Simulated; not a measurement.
# Cu4Sb4S8, PBE: a self-consistent calculation at fixed positions

Program: an electronic-structure code (development build), plane waves with its own PAW datasets. The cell is a slab in vacuum. It was generated, and needn't be a real material.

## Input

Lengths are in Å, energies in eV and positions fractional. Keys for the starting density, mixing and convergence are left out.

```yaml
crystal:
  lattice:
    - [14.714906, 0.0, 0.0]
    - [-0.028444, 6.099604, 0.0]
    - [0.0, 0.0, 19.37215724]
  atoms:
    - { symbol: Cu, position: [0.17236, 0.743679, 0.46029269], spin: 1.0 }
    - { symbol: Cu, position: [0.697636, 0.758803, 0.55715399], spin: 1.0 }
    - { symbol: Cu, position: [0.329161, 0.222109, 0.44545464], spin: 1.0 }
    - { symbol: Cu, position: [0.827475, 0.237761, 0.54659114], spin: 1.0 }
    - { symbol: Sb, position: [0.071204, 0.255388, 0.54684501] }
    - { symbol: Sb, position: [0.574921, 0.251766, 0.43877406] }
    - { symbol: Sb, position: [0.428813, 0.73593, 0.54589156] }
    - { symbol: Sb, position: [0.933394, 0.807202, 0.44930553] }
    - { symbol: S, position: [0.093401, 0.625402, 0.56122595] }
    - { symbol: S, position: [0.600907, 0.905675, 0.44153457] }
    - { symbol: S, position: [0.404094, 0.064875, 0.5466161] }
    - { symbol: S, position: [0.91537, 0.364816, 0.46097586] }
    - { symbol: S, position: [0.182995, 0.161231, 0.44584686] }
    - { symbol: S, position: [0.67104, 0.361893, 0.55107101] }
    - { symbol: S, position: [0.326703, 0.627754, 0.44468517] }
    - { symbol: S, position: [0.821614, 0.902668, 0.54610336] }
kpoints:
  mp_grid: { grid: [2, 3, 1], shift: [0.0, 0.5, 0.0] }
magnetization:
  spin_polarized: true
scf:
  occupations: { method: fermi_dirac }
hamiltonian:
  pseudopotentials: { kind: paw }
  xc: pbe
efield:
  axis: 3
  dipole_correction: true
basis:
  ecutwfc: 420
```

## Result

- Free energy: -59650.9994 eV per cell, -3728.1875 eV per atom (its zero depends on the PAW datasets)
- Energy extrapolated to zero smearing: -59650.8741 eV per cell
- Valence electrons: 184
- k-points at the start of the run: 4
- Spin: collinear, with every site's spin moment under 0.01 μB

Electrons near each atom are the smooth valence density's integral over a sphere (radii in Å: Cu 1.40, Sb 1.40, S 1.32). The spheres may overlap, only waves up to 11 Å⁻¹ are summed, and the values aren't ionic charges.

| Atom | Electrons |
|---|---|
| Cu 1 | 18.21 |
| Cu 2 | 18.48 |
| Cu 3 | 18.38 |
| Cu 4 | 18.75 |
| Sb 5 | 12.99 |
| Sb 6 | 13.13 |
| Sb 7 | 13.31 |
| Sb 8 | 12.80 |
| S 9 | 5.32 |
| S 10 | 5.39 |
| S 11 | 5.60 |
| S 12 | 5.19 |
| S 13 | 5.27 |
| S 14 | 5.18 |
| S 15 | 5.21 |
| S 16 | 5.64 |

Long-wave Fourier components of the smooth valence density, as its integral over the cell times exp(-iG·r), in electrons:

| h k l | d, Å | Re | Im |
|---|---|---|---|
| 0 0 1 | 19.372 | -172 | -0.67 |
| 1 0 0 | 14.715 | 2.71 | 0.93 |
| 1 0 1 | 11.718 | -18.4 | 2.33 |
| 1 0 -1 | 11.718 | 11.9 | -3.38 |
| 0 0 2 | 9.686 | 140 | 0.93 |
| 1 0 2 | 8.091 | 33.1 | -5.37 |
| 1 0 -2 | 8.091 | -23.6 | 4.16 |
| 2 0 0 | 7.357 | -15.4 | 2.86 |
| 2 0 1 | 6.878 | 14.9 | -5.73 |
| 2 0 -1 | 6.878 | 14.6 | -0.64 |
| 0 0 3 | 6.457 | -93.9 | -0.59 |
| 0 1 0 | 6.100 | 9.32 | -1.58 |
| 1 0 3 | 5.913 | -44.5 | 7.37 |
| 1 0 -3 | 5.913 | 31.4 | -2.98 |

This state isn't known to be the ground state.
